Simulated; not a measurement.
# CH4, r2SCAN: a self-consistent calculation at fixed positions

Program: an electronic-structure code (development build), plane waves with its own PAW datasets. The system is an isolated atom, molecule or cluster in a periodic box.

## Input

Lengths are in Å, energies in eV and positions fractional. Keys for the starting density, mixing and convergence are left out.

```yaml
crystal:
  lattice:
    - [8.854124, 0.0, 0.0]
    - [0.0, 9.558213, 0.0]
    - [0.0, 0.0, 8.839886]
  atoms:
    - { symbol: C, position: [0.502693885, 0.497531068, 0.504813538], spin: 1.0 }
    - { symbol: H, position: [0.571851126, 0.455927263, 0.411041962] }
    - { symbol: H, position: [0.438705794, 0.583731133, 0.452319546] }
    - { symbol: H, position: [0.573663399, 0.534146922, 0.588958038] }
    - { symbol: H, position: [0.426336601, 0.416268867, 0.540846776] }
kpoints:
  mp_grid: { grid: [1, 1, 1], shift: [0.0, 0.0, 0.0] }
magnetization:
  spin_polarized: true
scf:
  occupations: { method: fermi_dirac, width: 0.0243 }
hamiltonian:
  pseudopotentials: { kind: paw }
  xc: r2scan
basis:
  ecutwfc: 500
total_charge: 1
```

## Result

- Free energy: -305.2215 eV per cell, -61.0443 eV per atom (its zero depends on the PAW datasets)
- Energy extrapolated to zero smearing: -305.2215 eV per cell
- Valence electrons: 7
- k-points at the start of the run: 1
- Spin: collinear
- Total spin moment of the cell: about 1.0 μB

Electrons near each atom are the smooth valence density's integral over a sphere (radii in Å: C 1.06, H 0.66). The spheres may overlap, only waves up to 11 Å⁻¹ are summed, and the values aren't ionic charges. The spin moments are the program's own, from other spheres that don't overlap.

| Atom | Electrons | Spin moment, μB |
|---|---|---|
| C 1 | 4.44 | 0.10 |
| H 2 | 0.65 | 0.20 |
| H 3 | 0.73 | 0.11 |
| H 4 | 0.93 | -0.01 |
| H 5 | 0.86 | 0.00 |

Long-wave Fourier components of the smooth valence density, as its integral over the cell times exp(-iG·r), in electrons:

| h k l | d, Å | Re | Im |
|---|---|---|---|
| 0 1 0 | 9.558 | -6.48 | -0.11 |
| 1 0 0 | 8.854 | -6.41 | 0.08 |
| 0 0 1 | 8.840 | -6.39 | 0.18 |
| 1 1 0 | 6.495 | 5.85 | -0.04 |
| 1 -1 0 | 6.495 | 6.02 | -0.22 |
| 0 1 1 | 6.490 | 5.96 | -0.07 |
| 0 1 -1 | 6.490 | 5.86 | 0.29 |
| 1 0 1 | 6.256 | 5.80 | -0.18 |
| 1 0 -1 | 6.256 | 5.91 | 0.14 |
| 1 1 1 | 5.234 | -5.33 | 0.01 |
| 1 1 -1 | 5.234 | -5.36 | -0.05 |
| 1 -1 1 | 5.234 | -5.40 | 0.44 |
| 1 -1 -1 | 5.234 | -5.60 | -0.12 |
| 0 2 0 | 4.779 | 5.13 | 0.17 |

This state isn't known to be the ground state.
